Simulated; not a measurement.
# RhMg2Pr, PBE +U: a self-consistent calculation at fixed positions

Program: an electronic-structure code (development build), plane waves with its own PAW datasets. The cell is a known structure type with other elements put in, then strained and with its atoms displaced. It was generated, and needn't be a real material.

## Input

Lengths are in Å, energies in eV and positions fractional. Keys for the starting density, mixing and convergence are left out.

```yaml
crystal:
  lattice:
    - [-0.074, 3.489776, 3.583979]
    - [3.52279, -0.03796, 3.547939]
    - [3.503505, 3.434451, -0.018675]
  atoms:
    - { symbol: Rh, position: [0.988538, 0.937192, 0.038939], spin: 1.0 }
    - { symbol: Mg, position: [0.22787, 0.314804, 0.193729] }
    - { symbol: Mg, position: [0.782909, 0.77425, 0.704948] }
    - { symbol: Pr, position: [0.467819, 0.507222, 0.424676], spin: -2.0 }
kpoints:
  mp_grid: { grid: [4, 5, 5], shift: [0.5, 0.5, 0.0] }
magnetization:
  spin_polarized: true
scf:
  occupations: { method: fermi_dirac }
hamiltonian:
  pseudopotentials: { kind: paw }
  xc: pbe
  hubbard:
    projectors: all-electron-ortho-atomic
    sites:
      - { species: Pr, l: f, u: 3.5, j: 0.51 }
      - { species: Rh, l: d, u: 1.62, j: 0.93 }
basis:
  ecutwfc: 420
```

## Result

- Free energy: -17184.2229 eV per cell, -4296.0557 eV per atom (its zero depends on the PAW datasets)
- Energy extrapolated to zero smearing: -17184.1573 eV per cell
- Valence electrons: 50
- k-points at the start of the run: 50
- Spin: collinear
- Total spin moment of the cell: about -2.4 μB

Electrons near each atom are the smooth valence density's integral over a sphere (radii in Å: Rh 1.40, Mg 1.40, Pr 1.40). The spheres may overlap, only waves up to 11 Å⁻¹ are summed, and the values aren't ionic charges. The spin moments are the program's own, from other spheres that don't overlap.

| Atom | Electrons | Spin moment, μB |
|---|---|---|
| Rh 1 | 16.08 | 0.02 |
| Mg 2 | 9.13 | -0.02 |
| Mg 3 | 9.07 | -0.02 |
| Pr 4 | 10.52 | -2.04 |

Long-wave Fourier components of the smooth valence density, as its integral over the cell times exp(-iG·r), in electrons:

| h k l | d, Å | Re | Im |
|---|---|---|---|
| 1 0 0 | 4.145 | 8.23 | -0.76 |
| 0 1 0 | 4.090 | 2.31 | 6.08 |
| 0 0 1 | 4.059 | 6.33 | -6.66 |
| 1 1 1 | 4.031 | 5.23 | -1.73 |
| 1 1 0 | 3.575 | 3.22 | 11.4 |
| 0 1 1 | 3.549 | 3.12 | 4.09 |
| 1 0 1 | 3.480 | 2.89 | -2.07 |
| 1 0 -1 | 2.538 | 24.8 | -2.77 |
| 1 -1 0 | 2.518 | 24.6 | 1.18 |
| 1 2 1 | 2.500 | 23.1 | 3.93 |
| 2 1 1 | 2.499 | 23.8 | 5.25 |
| 0 1 -1 | 2.488 | 21.1 | -3.94 |
| 1 1 2 | 2.453 | 22.6 | 7.40 |
| 2 1 0 | 2.166 | 1.07 | 3.64 |

This state isn't known to be the ground state. An open f shell has many self-consistent states, and a run often ends in a higher one.
